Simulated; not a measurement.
# FHo, PBE: a self-consistent calculation at fixed positions

Program: an electronic-structure code (development build), plane waves with its own PAW datasets. The cell is a known structure type with other elements put in, at an estimated volume. It was generated, and needn't be a real material.

## Input

Lengths are in Å, energies in eV and positions fractional. Keys for the starting density, mixing and convergence are left out.

```yaml
crystal:
  lattice:
    - [3.372581, 0.0, 0.0]
    - [0.0, 3.372581, 0.0]
    - [0.0, 0.0, 3.372581]
  atoms:
    - { symbol: F, position: [0.0, 0.0, 0.0] }
    - { symbol: Ho, position: [0.5, 0.5, 0.5] }
kpoints:
  mp_grid: { grid: [5, 5, 5], shift: [0.5, 0.5, 0.5] }
magnetization:
  spin_polarized: false
scf:
  occupations: { method: fermi_dirac }
  lower_state_search: "off"
hamiltonian:
  pseudopotentials: { kind: paw }
  xc: pbe
basis:
  ecutwfc: 420
```

## Result

- Free energy: -12126.2438 eV per cell, -6063.1219 eV per atom (its zero depends on the PAW datasets)
- Energy extrapolated to zero smearing: -12125.9120 eV per cell
- Valence electrons: 28
- k-points at the start of the run: 10
- Spin: not polarised

Electrons near each atom are the smooth valence density's integral over a sphere (radii in Å: F 0.96, Ho 1.40). The spheres may overlap, only waves up to 11 Å⁻¹ are summed, and the values aren't ionic charges.

| Atom | Electrons |
|---|---|
| F 1 | 6.63 |
| Ho 2 | 19.00 |

Long-wave Fourier components of the smooth valence density, as its integral over the cell times exp(-iG·r), in electrons:

| h k l | d, Å | Re | Im |
|---|---|---|---|
| 0 0 1 | 3.373 | -8.91 | 0.00 |
| 0 1 0 | 3.373 | -8.91 | 0.00 |
| 1 0 0 | 3.373 | -8.91 | 0.00 |
| 0 1 1 | 2.385 | 16.2 | 0.00 |
| 0 1 -1 | 2.385 | 16.2 | 0.00 |
| 1 0 1 | 2.385 | 16.2 | 0.00 |
| 1 0 -1 | 2.385 | 16.2 | 0.00 |
| 1 1 0 | 2.385 | 16.2 | 0.00 |
| 1 -1 0 | 2.385 | 16.2 | 0.00 |
| 1 1 1 | 1.947 | -5.37 | 0.00 |
| 1 1 -1 | 1.947 | -5.37 | 0.00 |
| 1 -1 1 | 1.947 | -5.37 | 0.00 |
| 1 -1 -1 | 1.947 | -5.37 | 0.00 |
| 0 0 2 | 1.686 | 10.7 | 0.00 |

This state isn't known to be the ground state.
